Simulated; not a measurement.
# NCH5, B3LYP: a self-consistent calculation at fixed positions

Program: an electronic-structure code (development build), plane waves with its own PAW datasets. The system is an isolated atom, molecule or cluster in a periodic box.

## Input

Lengths are in Å, energies in eV and positions fractional. Keys for the starting density, mixing and convergence are left out.

```yaml
crystal:
  lattice:
    - [14.348274, 0.0, 0.0]
    - [0.0, 13.376343, 0.0]
    - [0.0, 0.0, 13.359421]
  atoms:
    - { symbol: "N", position: [0.450066694, 0.494104025, 0.558088719] }
    - { symbol: C, position: [0.545723683, 0.486373531, 0.507513453] }
    - { symbol: H, position: [0.410005115, 0.439796246, 0.526631374] }
    - { symbol: H, position: [0.425369135, 0.560203754, 0.54051161] }
    - { symbol: H, position: [0.563686622, 0.554228707, 0.486183343] }
    - { symbol: H, position: [0.589994885, 0.450294764, 0.559646664] }
    - { symbol: H, position: [0.536850268, 0.443986088, 0.440353336] }
kpoints:
  mp_grid: { grid: [1, 1, 1], shift: [0, 0, 0] }
magnetization:
  spin_polarized: false
scf:
  occupations: { method: fermi_dirac }
hamiltonian:
  pseudopotentials: { kind: paw }
  xc: b3lyp
basis:
  ecutwfc: 420
```

## Result

- Free energy: -718.7314 eV per cell, -102.6759 eV per atom (its zero depends on the PAW datasets)
- Valence electrons: 14
- k-points at the start of the run: 1
- Spin: not polarised

Electrons near each atom are the smooth valence density's integral over a sphere (radii in Å: N 1.02, C 1.06, H 0.66). The spheres may overlap, only waves up to 11 Å⁻¹ are summed, and the values aren't ionic charges.

| Atom | Electrons |
|---|---|
| N 1 | 5.43 |
| C 2 | 4.76 |
| H 3 | 0.97 |
| H 4 | 1.04 |
| H 5 | 1.03 |
| H 6 | 0.93 |
| H 7 | 0.92 |

Long-wave Fourier components of the smooth valence density, as its integral over the cell times exp(-iG·r), in electrons:

| h k l | d, Å | Re | Im |
|---|---|---|---|
| 1 0 0 | 14.348 | -12.8 | -0.25 |
| 0 1 0 | 13.376 | -13.4 | -0.84 |
| 0 0 1 | 13.359 | -13.1 | 2.38 |
| 1 1 0 | 9.784 | 12.4 | 1.02 |
| 1 -1 0 | 9.784 | 12.2 | -0.50 |
| 1 0 1 | 9.777 | 12.6 | -2.00 |
| 1 0 -1 | 9.777 | 11.4 | 2.31 |
| 0 1 1 | 9.453 | 12.6 | -1.54 |
| 0 1 -1 | 9.453 | 12.5 | 3.08 |
| 1 1 1 | 7.894 | -12.3 | 1.25 |
| 1 1 -1 | 7.894 | -10.9 | -2.97 |
| 1 -1 1 | 7.894 | -12.0 | 2.60 |
| 1 -1 -1 | 7.894 | -10.8 | -1.54 |
| 2 0 0 | 7.174 | 9.68 | 0.44 |

This state isn't known to be the ground state.
